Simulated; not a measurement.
# LaCsNb2F7, LDA: a self-consistent calculation at fixed positions

Program: an electronic-structure code (development build), plane waves with its own PAW datasets. The cell is a known structure type with other elements put in, at an estimated volume. It was generated, and needn't be a real material.

## Input

Lengths are in Å, energies in eV and positions fractional. Keys for the starting density, mixing and convergence are left out.

```yaml
crystal:
  lattice:
    - [4.003314, 0.0, 0.0]
    - [0.0, 4.003314, 0.0]
    - [0.0, 0.0, 11.432185]
  atoms:
    - { symbol: La, position: [0.0, 0.0, 0.0] }
    - { symbol: Cs, position: [0.0, 0.0, 0.5] }
    - { symbol: Nb, position: [0.5, 0.5, 0.20139] }
    - { symbol: Nb, position: [0.5, 0.5, 0.79861] }
    - { symbol: F, position: [0.0, 0.5, 0.1634] }
    - { symbol: F, position: [0.5, 0.0, 0.1634] }
    - { symbol: F, position: [0.0, 0.5, 0.8366] }
    - { symbol: F, position: [0.5, 0.0, 0.8366] }
    - { symbol: F, position: [0.5, 0.5, 0.3569] }
    - { symbol: F, position: [0.5, 0.5, 0.6431] }
    - { symbol: F, position: [0.5, 0.5, 0.0] }
kpoints:
  mp_grid: { grid: [5, 5, 2], shift: [0.0, 0.0, 0.5] }
magnetization:
  spin_polarized: false
scf:
  occupations: { method: fermi_dirac }
  lower_state_search: "off"
hamiltonian:
  pseudopotentials: { kind: paw }
  xc: lda
basis:
  ecutwfc: 420
```

## Result

- Free energy: -26025.4586 eV per cell, -2365.9508 eV per atom (its zero depends on the PAW datasets)
- Energy extrapolated to zero smearing: -26025.2191 eV per cell
- Valence electrons: 95
- k-points at the start of the run: 6
- Spin: not polarised

Electrons near each atom are the smooth valence density's integral over a sphere (radii in Å: La 1.40, Cs 1.40, Nb 1.40, F 0.96). The spheres may overlap, only waves up to 11 Å⁻¹ are summed, and the values aren't ionic charges.

| Atom | Electrons |
|---|---|
| La 1 | 8.27 |
| Cs 2 | 6.67 |
| Nb 3 | 12.25 |
| Nb 4 | 12.25 |
| F 5 | 6.77 |
| F 6 | 6.77 |
| F 7 | 6.77 |
| F 8 | 6.77 |
| F 9 | 6.80 |
| F 10 | 6.80 |
| F 11 | 6.69 |

Long-wave Fourier components of the smooth valence density, as its integral over the cell times exp(-iG·r), in electrons:

| h k l | d, Å | Re | Im |
|---|---|---|---|
| 0 0 1 | 11.432 | 21.9 | 0.00 |
| 0 0 2 | 5.716 | -11.6 | 0.00 |
| 0 1 0 | 4.003 | -25.1 | 0.00 |
| 1 0 0 | 4.003 | -25.1 | 0.00 |
| 0 0 3 | 3.811 | -19.1 | 0.00 |
| 0 1 1 | 3.778 | -2.28 | 0.00 |
| 0 1 -1 | 3.778 | -2.28 | 0.00 |
| 1 0 1 | 3.778 | -2.28 | 0.00 |
| 1 0 -1 | 3.778 | -2.28 | 0.00 |
| 0 1 2 | 3.279 | 17.2 | 0.00 |
| 0 1 -2 | 3.279 | 17.2 | 0.00 |
| 1 0 2 | 3.279 | 17.2 | 0.00 |
| 1 0 -2 | 3.279 | 17.2 | 0.00 |
| 0 0 4 | 2.858 | -5.42 | 0.00 |

This state isn't known to be the ground state.
